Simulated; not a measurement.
# Cu2Bi4S8K2, r2SCAN: a self-consistent calculation at fixed positions

Program: an electronic-structure code (development build), plane waves with its own PAW datasets. The cell matches entry 1527007 of the Crystallography Open Database, at 0.993 times its volume per atom.

## Input

Lengths are in Å, energies in eV and positions fractional. Keys for the starting density, mixing and convergence are left out.

```yaml
crystal:
  lattice:
    - [2.00903797, 6.86923071, 0.0]
    - [2.00903797, -6.86923071, 0.0]
    - [0.0, 0.0, -14.22634142]
  atoms:
    - { symbol: Cu, position: [0.1484, 0.8516, 0.5202] }
    - { symbol: Cu, position: [0.8516, 0.1484, 0.0202] }
    - { symbol: Bi, position: [0.38567, 0.61433, 0.82351] }
    - { symbol: Bi, position: [0.61433, 0.38567, 0.32351] }
    - { symbol: S, position: [0.2556, 0.7444, 0.368] }
    - { symbol: S, position: [0.7444, 0.2556, 0.868] }
    - { symbol: S, position: [0.2681, 0.7319, 0.637] }
    - { symbol: S, position: [0.7319, 0.2681, 0.137] }
    - { symbol: Bi, position: [0.65449, 0.34551, 0.70689] }
    - { symbol: Bi, position: [0.34551, 0.65449, 0.20689] }
    - { symbol: S, position: [0.0168, 0.9832, 0.7745] }
    - { symbol: S, position: [0.9832, 0.0168, 0.2745] }
    - { symbol: K, position: [0.1122, 0.8878, 0.9955] }
    - { symbol: K, position: [0.8878, 0.1122, 0.4955] }
    - { symbol: S, position: [0.4318, 0.5682, 0.0001] }
    - { symbol: S, position: [0.5682, 0.4318, 0.5001] }
kpoints:
  mp_grid: { grid: [5, 5, 2], shift: [0.5, 0.5, 0.5] }
magnetization:
  spin_polarized: false
scf:
  occupations: { method: fermi_dirac }
  lower_state_search: "off"
hamiltonian:
  pseudopotentials: { kind: paw }
  xc: r2scan
basis:
  ecutwfc: 500
```

## Result

- Free energy: -73248.4776 eV per cell, -4578.0299 eV per atom (its zero depends on the PAW datasets)
- Energy extrapolated to zero smearing: -73248.4755 eV per cell
- Valence electrons: 164
- k-points at the start of the run: 9
- Spin: not polarised

Electrons near each atom are the smooth valence density's integral over a sphere (radii in Å: Cu 1.40, Bi 1.40, S 1.32, K 1.40). The spheres may overlap, only waves up to 11 Å⁻¹ are summed, and the values aren't ionic charges.

| Atom | Electrons |
|---|---|
| Cu 1 | 18.62 |
| Cu 2 | 18.62 |
| Bi 3 | 12.63 |
| Bi 4 | 12.63 |
| S 5 | 5.34 |
| S 6 | 5.34 |
| S 7 | 5.35 |
| S 8 | 5.35 |
| Bi 9 | 12.65 |
| Bi 10 | 12.65 |
| S 11 | 5.29 |
| S 12 | 5.29 |
| K 13 | 7.84 |
| K 14 | 7.84 |
| S 15 | 5.43 |
| S 16 | 5.43 |

Long-wave Fourier components of the smooth valence density, as its integral over the cell times exp(-iG·r), in electrons:

| h k l | d, Å | Re | Im |
|---|---|---|---|
| 0 0 2 | 7.113 | 10.6 | 2.44 |
| 1 -1 0 | 6.869 | -17.2 | 0.00 |
| 1 -1 1 | 6.186 | 5.88 | 41.2 |
| 1 -1 -1 | 6.186 | -5.88 | 41.2 |
| 1 -1 2 | 4.941 | -2.51 | 11.6 |
| 1 -1 -2 | 4.941 | -2.51 | -11.6 |
| 1 -1 3 | 3.902 | 1.62 | -7.65 |
| 1 -1 -3 | 3.902 | -1.62 | -7.65 |
| 0 1 0 | 3.857 | 2.28 | 0.00 |
| 1 0 0 | 3.857 | 2.28 | 0.00 |
| 0 1 1 | 3.722 | -0.44 | -14.1 |
| 0 1 -1 | 3.722 | 0.44 | -14.1 |
| 1 0 1 | 3.722 | 0.44 | 14.1 |
| 1 0 -1 | 3.722 | -0.44 | 14.1 |

This state isn't known to be the ground state.
